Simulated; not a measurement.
# Al4Eu2, a composed functional: a self-consistent calculation at fixed positions

Program: an electronic-structure code (development build), plane waves with its own PAW datasets. The cell is disordered. It was generated, and needn't be a real material.

## Input

Lengths are in Å, energies in eV and positions fractional. Keys for the starting density, mixing and convergence are left out.

```yaml
crystal:
  lattice:
    - [5.566449, -0.651479, 0.353762]
    - [-0.050826, 5.339668, -1.264486]
    - [1.107435, -0.134699, 4.623921]
  atoms:
    - { symbol: Al, position: [0.627275, 0.871386, 0.576309] }
    - { symbol: Al, position: [0.959812, 0.519644, 0.071275] }
    - { symbol: Al, position: [0.607961, 0.73524, 0.040211] }
    - { symbol: Al, position: [0.742146, 0.30582, 0.498776] }
    - { symbol: Eu, position: [0.276693, 0.422449, 0.424455] }
    - { symbol: Eu, position: [0.100792, 0.993026, 0.860135] }
kpoints:
  mp_grid: { grid: [4, 4, 4], shift: [0.5, 0.0, 0.5] }
magnetization:
  spin_polarized: false
scf:
  occupations: { method: gaussian, width: 0.0139 }
  lower_state_search: "off"
hamiltonian:
  pseudopotentials: { kind: paw }
  xc: { exchange: { pbe: 0.33, b88: 0.67 }, correlation: lda }
basis:
  ecutwfc: 420
```

## Result

- Free energy: -19911.4392 eV per cell, -3318.5732 eV per atom (its zero depends on the PAW datasets)
- Energy extrapolated to zero smearing: -19911.4380 eV per cell
- Valence electrons: 46
- k-points at the start of the run: 32
- Spin: not polarised

Electrons near each atom are the smooth valence density's integral over a sphere (radii in Å: Al 1.40, Eu 1.40). The spheres may overlap, only waves up to 11 Å⁻¹ are summed, and the values aren't ionic charges.

| Atom | Electrons |
|---|---|
| Al 1 | 2.30 |
| Al 2 | 2.28 |
| Al 3 | 2.27 |
| Al 4 | 2.19 |
| Eu 5 | 14.97 |
| Eu 6 | 14.93 |

Long-wave Fourier components of the smooth valence density, as its integral over the cell times exp(-iG·r), in electrons:

| h k l | d, Å | Re | Im |
|---|---|---|---|
| 1 0 0 | 5.353 | 7.80 | -16.9 |
| 0 1 0 | 5.296 | 0.13 | -4.12 |
| 0 0 1 | 4.428 | -3.21 | 3.65 |
| 1 0 1 | 3.986 | 9.00 | 12.6 |
| 1 -1 0 | 3.897 | 14.9 | 3.31 |
| 0 1 -1 | 3.851 | 18.1 | -7.83 |
| 1 -1 1 | 3.659 | 9.40 | -8.71 |
| 1 1 0 | 3.645 | 4.24 | 3.18 |
| 0 1 1 | 3.073 | 10.8 | 17.4 |
| 1 0 -1 | 3.031 | 7.00 | -1.99 |
| 1 1 1 | 2.857 | 14.5 | -4.05 |
| 1 1 -1 | 2.774 | -0.88 | -17.8 |
| 2 0 0 | 2.677 | -5.32 | -5.83 |
| 0 2 0 | 2.648 | 13.0 | 8.32 |

This state isn't known to be the ground state.
